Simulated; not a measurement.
# Sb2F8Au2, r2SCAN: a self-consistent calculation at fixed positions

Program: an electronic-structure code (development build), plane waves with its own PAW datasets. The cell is a known structure type with other elements put in, at an estimated volume. It was generated, and needn't be a real material.

## Input

Lengths are in Å, energies in eV and positions fractional. Keys for the starting density, mixing and convergence are left out.

```yaml
crystal:
  lattice:
    - [0.0, 5.808642, 0.0]
    - [5.808642, 0.0, 0.0]
    - [2.904321, 2.904321, -5.568965]
  atoms:
    - { symbol: Sb, position: [0.25, 0.25, 0.5] }
    - { symbol: Sb, position: [0.75, 0.75, 0.5] }
    - { symbol: F, position: [0.781, 0.281, 0.762] }
    - { symbol: F, position: [0.281, 0.457, 0.762] }
    - { symbol: F, position: [0.457, 0.957, 0.762] }
    - { symbol: F, position: [0.957, 0.781, 0.762] }
    - { symbol: F, position: [0.719, 0.543, 0.238] }
    - { symbol: F, position: [0.219, 0.719, 0.238] }
    - { symbol: F, position: [0.043, 0.219, 0.238] }
    - { symbol: F, position: [0.543, 0.043, 0.238] }
    - { symbol: Au, position: [0.5, 0.0, 0.0] }
    - { symbol: Au, position: [0.0, 0.5, 0.0] }
kpoints:
  mp_grid: { grid: [4, 4, 3], shift: [0.0, 0.0, 0.5] }
magnetization:
  spin_polarized: false
scf:
  occupations: { method: fermi_dirac }
  lower_state_search: "off"
hamiltonian:
  pseudopotentials: { kind: paw }
  xc: r2scan
basis:
  ecutwfc: 500
```

## Result

- Free energy: -45791.3792 eV per cell, -3815.9483 eV per atom (its zero depends on the PAW datasets)
- Energy extrapolated to zero smearing: -45791.2899 eV per cell
- Valence electrons: 124
- k-points at the start of the run: 17
- Spin: not polarised

Electrons near each atom are the smooth valence density's integral over a sphere (radii in Å: Sb 1.40, F 0.96, Au 1.40). The spheres may overlap, only waves up to 11 Å⁻¹ are summed, and the values aren't ionic charges.

| Atom | Electrons |
|---|---|
| Sb 1 | 12.61 |
| Sb 2 | 12.61 |
| F 3 | 6.77 |
| F 4 | 6.77 |
| F 5 | 6.77 |
| F 6 | 6.77 |
| F 7 | 6.77 |
| F 8 | 6.77 |
| F 9 | 6.77 |
| F 10 | 6.77 |
| Au 11 | 18.72 |
| Au 12 | 18.72 |

Long-wave Fourier components of the smooth valence density, as its integral over the cell times exp(-iG·r), in electrons:

| h k l | d, Å | Re | Im |
|---|---|---|---|
| 0 0 1 | 5.569 | 11.7 | 0.00 |
| 1 1 1 | 4.107 | -20.7 | 0.00 |
| 1 -1 0 | 4.107 | -20.7 | 0.00 |
| 1 1 0 | 3.305 | -44.8 | 0.00 |
| 1 1 2 | 3.305 | -44.8 | 0.00 |
| 1 -1 1 | 3.305 | -44.8 | 0.00 |
| 1 -1 -1 | 3.305 | -44.8 | 0.00 |
| 0 2 1 | 2.904 | 20.3 | 0.00 |
| 2 0 1 | 2.904 | 20.3 | 0.00 |
| 0 0 2 | 2.784 | -2.97 | 0.00 |
| 0 2 0 | 2.575 | 3.18 | 0.00 |
| 0 2 2 | 2.575 | 3.17 | 0.00 |
| 2 0 0 | 2.575 | 3.18 | 0.00 |
| 2 0 2 | 2.575 | 3.17 | 0.00 |

This state isn't known to be the ground state.
